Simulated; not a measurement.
# Bi2Se2Te, r2SCAN: a self-consistent calculation at fixed positions

Program: an electronic-structure code (development build), plane waves with its own PAW datasets. The cell is a crystal's, with a point defect. It was generated, and needn't be a real material.

## Input

Lengths are in Å, energies in eV and positions fractional. Keys for the starting density, mixing and convergence are left out.

```yaml
crystal:
  lattice:
    - [0.930052, -4.28924, -0.045748]
    - [0.941558, -2.084047, -3.787206]
    - [9.473439, 4.245216, -0.012422]
  atoms:
    - { symbol: Bi, position: [0.794052, 0.595386, 0.18357] }
    - { symbol: Bi, position: [0.192445, 0.409899, 0.825288] }
    - { symbol: Se, position: [0.565021, 0.23366, 0.368387] }
    - { symbol: Te, position: [0.412306, 0.799222, 0.639571] }
    - { symbol: Se, position: [0.00541, 0.007285, 0.000486] }
kpoints:
  mp_grid: { grid: [5, 5, 2], shift: [0.0, 0.5, 0.0] }
magnetization:
  spin_polarized: false
scf:
  occupations: { method: cold, width: 0.0372 }
  lower_state_search: "off"
hamiltonian:
  pseudopotentials: { kind: paw }
  xc: r2scan
basis:
  ecutwfc: 500
```

## Result

- Free energy: -42774.5193 eV per cell, -8554.9039 eV per atom (its zero depends on the PAW datasets)
- Energy extrapolated to zero smearing: -42774.5193 eV per cell
- Valence electrons: 78
- k-points at the start of the run: 26
- Spin: not polarised

Electrons near each atom are the smooth valence density's integral over a sphere (radii in Å: Bi 1.40, Se 1.40, Te 1.40). The spheres may overlap, only waves up to 11 Å⁻¹ are summed, and the values aren't ionic charges.

| Atom | Electrons |
|---|---|
| Bi 1 | 12.54 |
| Bi 2 | 12.62 |
| Se 3 | 14.76 |
| Te 4 | 13.99 |
| Se 5 | 14.97 |

Long-wave Fourier components of the smooth valence density, as its integral over the cell times exp(-iG·r), in electrons:

| h k l | d, Å | Re | Im |
|---|---|---|---|
| 0 0 1 | 10.072 | 7.25 | -0.08 |
| 0 0 2 | 5.036 | -4.15 | 1.81 |
| 1 1 0 | 3.806 | 3.63 | -0.40 |
| 0 1 0 | 3.762 | 0.99 | -1.99 |
| 1 0 -1 | 3.735 | 4.19 | -2.03 |
| 1 1 -1 | 3.712 | -4.56 | -1.07 |
| 0 1 1 | 3.684 | -5.11 | 2.43 |
| 1 0 0 | 3.652 | -2.42 | -1.08 |
| 1 1 1 | 3.426 | 7.91 | -2.79 |
| 0 1 -1 | 3.384 | 9.99 | -0.61 |
| 1 0 -2 | 3.369 | 7.82 | 0.73 |
| 0 0 3 | 3.357 | 13.0 | -0.88 |
| 1 1 -2 | 3.231 | 47.3 | 0.26 |
| 0 1 2 | 3.221 | 47.2 | -4.34 |

This state isn't known to be the ground state.
